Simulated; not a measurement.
# S4Zr2, a composed functional: a self-consistent calculation at fixed positions

Program: an electronic-structure code (development build), plane waves with its own PAW datasets. The cell is a known structure type with other elements put in, at an estimated volume. It was generated, and needn't be a real material.

## Input

Lengths are in Å, energies in eV and positions fractional. Keys for the starting density, mixing and convergence are left out.

```yaml
crystal:
  lattice:
    - [3.733493, 0.0, 0.0]
    - [0.0, 3.733493, 0.0]
    - [0.0, 0.0, 7.617239]
  atoms:
    - { symbol: S, position: [0.0, 0.0, 0.0] }
    - { symbol: S, position: [0.5, 0.5, 0.0] }
    - { symbol: S, position: [0.5, 0.0, 0.63] }
    - { symbol: S, position: [0.0, 0.5, 0.37] }
    - { symbol: Zr, position: [0.5, 0.0, 0.27] }
    - { symbol: Zr, position: [0.0, 0.5, 0.73] }
kpoints:
  mp_grid: { grid: [5, 5, 3], shift: [0.0, 0.0, 0.0] }
magnetization:
  spin_polarized: false
scf:
  occupations: { method: fermi_dirac }
  lower_state_search: "off"
hamiltonian:
  pseudopotentials: { kind: paw }
  xc: { exchange: r2scan, correlation: pbe }
total_charge: 2
basis:
  ecutwfc: 500
```

## Result

- Free energy: -12045.7342 eV per cell, -2007.6224 eV per atom (its zero depends on the PAW datasets)
- Energy extrapolated to zero smearing: -12045.7201 eV per cell
- Valence electrons: 46
- k-points at the start of the run: 12
- Spin: not polarised

Electrons near each atom are the smooth valence density's integral over a sphere (radii in Å: S 1.32, Zr 1.40). The spheres may overlap, only waves up to 11 Å⁻¹ are summed, and the values aren't ionic charges.

| Atom | Electrons |
|---|---|
| S 1 | 5.19 |
| S 2 | 5.19 |
| S 3 | 5.31 |
| S 4 | 5.31 |
| Zr 5 | 9.51 |
| Zr 6 | 9.51 |

Long-wave Fourier components of the smooth valence density, as its integral over the cell times exp(-iG·r), in electrons:

| h k l | d, Å | Re | Im |
|---|---|---|---|
| 0 0 1 | 7.617 | 0.62 | 0.00 |
| 0 0 2 | 3.809 | -7.45 | 0.00 |
| 0 1 1 | 3.353 | 0.00 | -8.26 |
| 0 1 -1 | 3.353 | 0.00 | 8.26 |
| 1 0 1 | 3.353 | 0.00 | 8.26 |
| 1 0 -1 | 3.353 | 0.00 | -8.26 |
| 0 1 2 | 2.666 | 0.00 | -1.72 |
| 0 1 -2 | 2.666 | 0.00 | 1.72 |
| 1 0 2 | 2.666 | 0.00 | 1.72 |
| 1 0 -2 | 2.666 | 0.00 | -1.72 |
| 1 1 0 | 2.640 | -9.90 | 0.00 |
| 1 -1 0 | 2.640 | -9.90 | 0.00 |
| 0 0 3 | 2.539 | 9.61 | 0.00 |
| 1 1 1 | 2.494 | 7.03 | 0.00 |

This state isn't known to be the ground state.
